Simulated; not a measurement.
# Sc2Ca2Na2, r2SCAN: a self-consistent calculation at fixed positions

Program: an electronic-structure code (development build), plane waves with its own PAW datasets. The cell is a known structure type with other elements put in, at an estimated volume, with no exact symmetry. It was generated, and needn't be a real material.

## Input

Lengths are in Å, energies in eV and positions fractional. Keys for the starting density, mixing and convergence are left out.

```yaml
crystal:
  lattice:
    - [-0.0242636, 4.30236798, 0.06178388]
    - [4.23819487, -0.0242636, -0.00738545]
    - [2.12053338, 2.02555312, -8.18178065]
  atoms:
    - { symbol: Sc, position: [0.487068, 0.004506, 0.002639] }
    - { symbol: Sc, position: [0.990811, 0.448285, 0.011887] }
    - { symbol: Ca, position: [0.306368, 0.347162, 0.360627] }
    - { symbol: Ca, position: [0.668596, 0.63471, 0.65516] }
    - { symbol: Na, position: [0.120802, 0.15727, 0.74075] }
    - { symbol: Na, position: [0.893801, 0.876541, 0.260352] }
kpoints:
  mp_grid: { grid: [4, 5, 3], shift: [0.5, 0.0, 0.5] }
magnetization:
  spin_polarized: false
scf:
  occupations: { method: fermi_dirac, width: 0.0452 }
  lower_state_search: "off"
hamiltonian:
  pseudopotentials: { kind: paw }
  xc: r2scan
basis:
  ecutwfc: 500
```

## Result

- Free energy: -10897.8364 eV per cell, -1816.3061 eV per atom (its zero depends on the PAW datasets)
- Energy extrapolated to zero smearing: -10897.8056 eV per cell
- Valence electrons: 60
- k-points at the start of the run: 30
- Spin: not polarised

Electrons near each atom are the smooth valence density's integral over a sphere (radii in Å: Sc 1.40, Ca 1.40, Na 1.40). The spheres may overlap, only waves up to 11 Å⁻¹ are summed, and the values aren't ionic charges.

| Atom | Electrons |
|---|---|
| Sc 1 | 9.53 |
| Sc 2 | 9.55 |
| Ca 3 | 8.43 |
| Ca 4 | 8.43 |
| Na 5 | 8.57 |
| Na 6 | 8.59 |

Long-wave Fourier components of the smooth valence density, as its integral over the cell times exp(-iG·r), in electrons:

| h k l | d, Å | Re | Im |
|---|---|---|---|
| 0 0 1 | 8.207 | 8.22 | -0.38 |
| 1 0 0 | 4.189 | 5.40 | -1.17 |
| 1 0 1 | 4.132 | 2.42 | -1.29 |
| 0 1 1 | 4.106 | 7.42 | -3.54 |
| 0 0 2 | 4.103 | -2.95 | -0.94 |
| 0 1 0 | 4.100 | 1.22 | -4.25 |
| 1 0 -1 | 3.428 | 2.17 | 2.15 |
| 0 1 2 | 3.356 | 1.37 | -0.96 |
| 0 1 -1 | 3.345 | 1.40 | -0.31 |
| 1 0 2 | 3.336 | 0.45 | -0.58 |
| 1 -1 0 | 3.036 | 11.7 | 1.96 |
| 1 1 1 | 3.002 | 11.8 | -3.15 |
| 1 -1 -1 | 2.868 | -18.4 | -0.11 |
| 1 1 0 | 2.835 | -16.3 | -3.08 |

This state isn't known to be the ground state.
